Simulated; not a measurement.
# NaF2, r2SCAN: a self-consistent calculation at fixed positions

Program: an electronic-structure code (development build), plane waves with its own PAW datasets. The cell is a known structure type with other elements put in, then strained and with its atoms displaced. It was generated, and needn't be a real material.

## Input

Lengths are in Å, energies in eV and positions fractional. Keys for the starting density, mixing and convergence are left out.

```yaml
crystal:
  lattice:
    - [-0.04113, 2.578127, 2.610159]
    - [2.608217, -0.052121, 2.62115]
    - [2.614782, 2.595683, -0.058686]
  atoms:
    - { symbol: Na, position: [0.002396, 0.022462, 0.978824] }
    - { symbol: F, position: [0.244468, 0.266623, 0.238973] }
    - { symbol: F, position: [0.735922, 0.755366, 0.751365] }
kpoints:
  mp_grid: { grid: [6, 6, 6], shift: [0.0, 0.5, 0.5] }
magnetization:
  spin_polarized: false
scf:
  occupations: { method: cold, width: 0.0168 }
  lower_state_search: "off"
hamiltonian:
  pseudopotentials: { kind: paw }
  xc: r2scan
basis:
  ecutwfc: 500
```

## Result

- Free energy: -3107.3639 eV per cell, -1035.7880 eV per atom (its zero depends on the PAW datasets)
- Energy extrapolated to zero smearing: -3107.3639 eV per cell
- Valence electrons: 23
- k-points at the start of the run: 108
- Spin: not polarised

Electrons near each atom are the smooth valence density's integral over a sphere (radii in Å: Na 1.40, F 0.96). The spheres may overlap, only waves up to 11 Å⁻¹ are summed, and the values aren't ionic charges.

| Atom | Electrons |
|---|---|
| Na 1 | 8.54 |
| F 2 | 6.54 |
| F 3 | 6.54 |

Long-wave Fourier components of the smooth valence density, as its integral over the cell times exp(-iG·r), in electrons:

| h k l | d, Å | Re | Im |
|---|---|---|---|
| 0 0 1 | 3.068 | 7.12 | 0.91 |
| 0 1 0 | 3.058 | 6.28 | -0.92 |
| 1 0 0 | 3.041 | 6.43 | -0.12 |
| 1 1 1 | 2.978 | 6.91 | -0.15 |
| 1 1 0 | 2.644 | -3.79 | -0.91 |
| 0 1 1 | 2.632 | -3.72 | 0.34 |
| 1 0 1 | 2.612 | -3.71 | -0.18 |
| 0 1 -1 | 1.883 | 12.2 | -2.11 |
| 1 0 -1 | 1.883 | 12.4 | -0.52 |
| 1 -1 0 | 1.867 | 12.2 | 1.58 |
| 1 2 1 | 1.848 | 12.1 | -1.15 |
| 1 1 2 | 1.841 | 12.1 | 0.93 |
| 2 1 1 | 1.834 | 12.0 | 0.41 |
| 1 1 -1 | 1.610 | 3.59 | -1.22 |

This state isn't known to be the ground state.
